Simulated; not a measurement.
# K2Zn2As2, LDA with spin-orbit coupling: a self-consistent calculation at fixed positions

Program: an electronic-structure code (development build), plane waves with its own PAW datasets. The cell is strained, with displaced atoms. It was generated, and needn't be a real material.

## Input

Lengths are in Å, energies in eV and positions fractional. Keys for the starting density, mixing and convergence are left out.

```yaml
crystal:
  lattice:
    - [4.322977, -0.087735, 0.009518]
    - [-2.237469, 3.778626, 0.095975]
    - [0.023028, 0.281418, 10.251934]
  atoms:
    - { symbol: K, position: [0.999919, 0.96114, 0.01226] }
    - { symbol: K, position: [0.023163, 0.048495, 0.508903] }
    - { symbol: Zn, position: [0.373462, 0.709926, 0.748384] }
    - { symbol: Zn, position: [0.654204, 0.295011, 0.237891] }
    - { symbol: As, position: [0.312783, 0.659736, 0.263251] }
    - { symbol: As, position: [0.674697, 0.305109, 0.733159] }
kpoints:
  mp_grid: { grid: [5, 5, 2], shift: [0.0, 0.0, 0.5] }
magnetization:
  noncollinear: true
  spin_orbit: true
scf:
  occupations: { method: fermi_dirac }
hamiltonian:
  pseudopotentials: { kind: paw_fr }
  xc: lda
basis:
  ecutwfc: 420
```

## Result

- Free energy: -19034.8108 eV per cell, -3172.4685 eV per atom (its zero depends on the PAW datasets)
- Energy extrapolated to zero smearing: -19034.8036 eV per cell
- Valence electrons: 72
- k-points at the start of the run: 25
- Spin: spinor wavefunctions, with every site's spin moment under 0.01 μB

Electrons near each atom are the smooth valence density's integral over a sphere (radii in Å: K 1.40, Zn 1.40, As 1.40). The spheres may overlap, only waves up to 11 Å⁻¹ are summed, and the values aren't ionic charges.

| Atom | Electrons |
|---|---|
| K 1 | 7.83 |
| K 2 | 7.86 |
| Zn 3 | 11.34 |
| Zn 4 | 11.30 |
| As 5 | 14.07 |
| As 6 | 14.14 |

Long-wave Fourier components of the smooth valence density, as the integral over the cell of the density times exp(-iG·r), in electrons:

| h k l | d, Å | Re | Im |
|---|---|---|---|
| 0 0 1 | 10.241 | -2.00 | -0.18 |
| 0 0 2 | 5.120 | -32.2 | -4.24 |
| 1 -1 0 | 3.806 | -13.6 | 1.31 |
| 0 1 0 | 3.728 | -3.51 | -1.40 |
| 1 0 0 | 3.674 | -9.56 | -0.21 |
| 1 -1 -1 | 3.594 | -1.44 | -2.55 |
| 0 1 1 | 3.566 | 3.38 | 5.08 |
| 1 -1 1 | 3.542 | 3.08 | -3.09 |
| 1 0 1 | 3.494 | -5.46 | -0.86 |
| 0 1 -1 | 3.443 | -1.61 | 0.29 |
| 1 0 -1 | 3.423 | 6.55 | 3.37 |
| 0 0 3 | 3.413 | 4.17 | -0.36 |
| 0 1 2 | 3.095 | 18.7 | -0.65 |
| 1 -1 -2 | 3.088 | 36.3 | -2.25 |

This state isn't known to be the ground state.
